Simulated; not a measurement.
# Sn2Pd2Sc2Ge, r2SCAN: a self-consistent calculation at fixed positions

Program: an electronic-structure code (development build), plane waves with its own PAW datasets. The cell is a crystal's, with a point defect. It was generated, and needn't be a real material.

## Input

Lengths are in Å, energies in eV and positions fractional. Keys for the starting density, mixing and convergence are left out.

```yaml
crystal:
  lattice:
    - [-3.362996, 0.004811, 3.332075]
    - [3.26165, -0.009528, 3.230729]
    - [-0.014339, 6.573678, -0.004718]
  atoms:
    - { symbol: Sn, position: [0.001625, 0.007546, 0.018934] }
    - { symbol: Sn, position: [0.515688, 0.48609, 0.499126] }
    - { symbol: Pd, position: [0.999047, 0.487963, 0.751068] }
    - { symbol: Pd, position: [0.49028, 0.979952, 0.26026] }
    - { symbol: Sc, position: [0.987787, 0.998232, 0.498418] }
    - { symbol: Sc, position: [0.505018, 0.47297, 0.996804] }
    - { symbol: Ge, position: [0.931977, 0.494953, 0.285536] }
kpoints:
  mp_grid: { grid: [4, 4, 3], shift: [0.5, 0.0, 0.0] }
magnetization:
  spin_polarized: false
scf:
  occupations: { method: gaussian, width: 0.0203 }
  lower_state_search: "off"
hamiltonian:
  pseudopotentials: { kind: paw }
  xc: r2scan
basis:
  ecutwfc: 500
```

## Result

- Free energy: -34636.5946 eV per cell, -4948.0849 eV per atom (its zero depends on the PAW datasets)
- Energy extrapolated to zero smearing: -34636.5942 eV per cell
- Valence electrons: 100
- k-points at the start of the run: 24
- Spin: not polarised

Electrons near each atom are the smooth valence density's integral over a sphere (radii in Å: Sn 1.40, Pd 1.40, Sc 1.40, Ge 1.40). The spheres may overlap, only waves up to 11 Å⁻¹ are summed, and the values aren't ionic charges.

| Atom | Electrons |
|---|---|
| Sn 1 | 12.29 |
| Sn 2 | 12.44 |
| Pd 3 | 17.38 |
| Pd 4 | 17.45 |
| Sc 5 | 9.56 |
| Sc 6 | 9.43 |
| Ge 7 | 13.18 |

Long-wave Fourier components of the smooth valence density, as its integral over the cell times exp(-iG·r), in electrons:

| h k l | d, Å | Re | Im |
|---|---|---|---|
| 0 0 1 | 6.574 | -3.86 | -13.8 |
| 1 0 0 | 4.734 | 10.8 | 5.94 |
| 0 1 0 | 4.591 | -11.6 | -2.39 |
| 1 0 1 | 3.845 | 6.75 | 14.0 |
| 1 0 -1 | 3.838 | -0.23 | -18.7 |
| 0 1 -1 | 3.771 | 3.60 | 16.8 |
| 0 1 1 | 3.756 | 8.30 | -18.7 |
| 1 -1 0 | 3.311 | -3.61 | -4.50 |
| 0 0 2 | 3.287 | -3.27 | 4.65 |
| 1 1 0 | 3.280 | -2.95 | -7.00 |
| 1 -1 1 | 2.962 | -1.09 | 8.57 |
| 1 -1 -1 | 2.952 | 6.21 | -6.77 |
| 1 1 -1 | 2.937 | 7.81 | -6.24 |
| 1 1 1 | 2.933 | -2.99 | 8.20 |

This state isn't known to be the ground state.
